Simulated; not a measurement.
# Mn2Fe, PBE with spin-orbit coupling: a self-consistent calculation at fixed positions

Program: an electronic-structure code (development build), plane waves with its own PAW datasets. The cell is a known structure type with other elements put in, at an estimated volume, with no exact symmetry. It was generated, and needn't be a real material.

## Input

Lengths are in Å, energies in eV and positions fractional. Keys for the starting density, mixing and convergence are left out.

```yaml
crystal:
  lattice:
    - [2.78259485, 0.04076676, -0.00543749]
    - [-1.38630743, 2.35399867, 0.00854296]
    - [-0.17017495, -0.14966344, 6.41086322]
  atoms:
    - { symbol: Mn, position: [0.993781318, 0.003426532, 0.01205785], spin: 3.16, spin_axis: [-0.2334, -0.89781, -0.37343] }
    - { symbol: Mn, position: [0.327965111, 0.679990552, 0.329272563], spin: 3.16, spin_axis: [0.00157, 0.75089, -0.66042] }
    - { symbol: Fe, position: [0.667957151, 0.309998121, 0.667982817], spin: 2.81, spin_axis: [-0.67022, 0.61508, 0.41531] }
kpoints:
  mp_grid: { grid: [7, 7, 3], shift: [0.0, 0.0, 0.5] }
magnetization:
  noncollinear: true
  spin_orbit: true
scf:
  occupations: { method: fermi_dirac, width: 0.0635 }
hamiltonian:
  pseudopotentials: { kind: paw_fr }
  xc: pbe
basis:
  ecutwfc: 420
```

## Result

The moments were held by a constraint that the input above leaves out: spin_locking {"lock_directions": true}.

- Free energy: -12277.5606 eV per cell, -4092.5202 eV per atom (its zero depends on the PAW datasets)
- Energy extrapolated to zero smearing: -12277.5348 eV per cell
- Valence electrons: 46
- k-points at the start of the run: 147
- Spin: spinor wavefunctions
- Total spin moment of the cell: about (-2.3, 1.1, -2.1) μB

Electrons near each atom are the smooth valence density's integral over a sphere (radii in Å: Mn 1.40, Fe 1.40). The spheres may overlap, only waves up to 11 Å⁻¹ are summed, and the values aren't ionic charges. The spin moments are the program's own, under a smooth weight round each atom that overlaps its neighbours', so an atom can show some of a neighbour's spin and they needn't add up to the total.

| Atom | Electrons | Spin moment (x, y, z), μB |
|---|---|---|
| Mn 1 | 14.46 | -0.65, -2.47, -1.05 |
| Mn 2 | 14.47 | 0.00, 2.06, -1.83 |
| Fe 3 | 15.46 | -1.61, 1.47, 0.98 |

Long-wave Fourier components of the smooth valence density, as its integral over the cell times exp(-iG·r), in electrons:

| h k l | d, Å | Re | Im |
|---|---|---|---|
| 0 0 1 | 6.411 | -0.15 | -0.26 |
| 0 0 2 | 3.205 | -1.29 | -2.74 |
| 1 0 0 | 2.417 | -0.16 | 1.07 |
| 1 -1 0 | 2.383 | -2.60 | -0.01 |
| 0 1 0 | 2.374 | 1.45 | -1.30 |
| 1 0 -1 | 2.288 | 26.3 | 1.04 |
| 1 -1 -1 | 2.244 | 1.35 | 2.20 |
| 0 1 -1 | 2.241 | -2.43 | 0.97 |
| 1 0 1 | 2.236 | -1.03 | -1.32 |
| 1 -1 1 | 2.224 | 25.5 | -0.44 |
| 0 1 1 | 2.211 | 25.4 | -0.01 |
| 0 0 3 | 2.137 | 24.6 | -1.41 |
| 1 0 -2 | 1.963 | -0.40 | 0.68 |
| 0 1 -2 | 1.927 | 22.2 | 1.27 |
